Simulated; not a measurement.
# Ir2Se2, r2SCAN: a self-consistent calculation at fixed positions

Program: an electronic-structure code (development build), plane waves with its own PAW datasets. The cell is a known structure type with other elements put in, at an estimated volume. It was generated, and needn't be a real material.

## Input

Lengths are in Å, energies in eV and positions fractional. Keys for the starting density, mixing and convergence are left out.

```yaml
crystal:
  lattice:
    - [2.7637996, 2.62998974, 0.0]
    - [2.7637996, -2.62998974, 0.0]
    - [0.89810249, 0.0, -10.26125854]
  atoms:
    - { symbol: Ir, position: [0.8018, 0.8018, 0.3518] }
    - { symbol: Ir, position: [0.1982, 0.1982, 0.6482] }
    - { symbol: Se, position: [0.7311, 0.7311, 0.5971] }
    - { symbol: Se, position: [0.2689, 0.2689, 0.4029] }
kpoints:
  mp_grid: { grid: [5, 5, 2], shift: [0.5, 0.5, 0.0] }
magnetization:
  spin_polarized: false
scf:
  occupations: { method: fermi_dirac }
  lower_state_search: "off"
hamiltonian:
  pseudopotentials: { kind: paw }
  xc: r2scan
basis:
  ecutwfc: 500
```

## Result

- Free energy: -34849.8250 eV per cell, -8712.4563 eV per atom (its zero depends on the PAW datasets)
- Energy extrapolated to zero smearing: -34849.7681 eV per cell
- Valence electrons: 66
- k-points at the start of the run: 18
- Spin: not polarised

Electrons near each atom are the smooth valence density's integral over a sphere (radii in Å: Ir 1.40, Se 1.40). The spheres may overlap, only waves up to 11 Å⁻¹ are summed, and the values aren't ionic charges.

| Atom | Electrons |
|---|---|
| Ir 1 | 15.71 |
| Ir 2 | 15.71 |
| Se 3 | 14.99 |
| Se 4 | 14.99 |

Long-wave Fourier components of the smooth valence density, as its integral over the cell times exp(-iG·r), in electrons:

| h k l | d, Å | Re | Im |
|---|---|---|---|
| 0 0 1 | 10.261 | -44.5 | 0.00 |
| 0 0 2 | 5.131 | 1.48 | 0.00 |
| 0 1 0 | 3.804 | 4.75 | 0.00 |
| 1 0 0 | 3.804 | 4.75 | 0.00 |
| 0 1 1 | 3.639 | 1.78 | 0.00 |
| 1 0 1 | 3.639 | 1.78 | 0.00 |
| 0 1 -1 | 3.498 | -5.81 | 0.00 |
| 1 0 -1 | 3.498 | -5.81 | 0.00 |
| 0 0 3 | 3.420 | 27.1 | 0.00 |
| 0 1 2 | 3.147 | -1.01 | 0.00 |
| 1 0 2 | 3.147 | -1.01 | 0.00 |
| 0 1 -2 | 2.971 | -4.61 | 0.00 |
| 1 0 -2 | 2.971 | -4.61 | 0.00 |
| 1 1 0 | 2.753 | -34.2 | 0.00 |

This state isn't known to be the ground state.
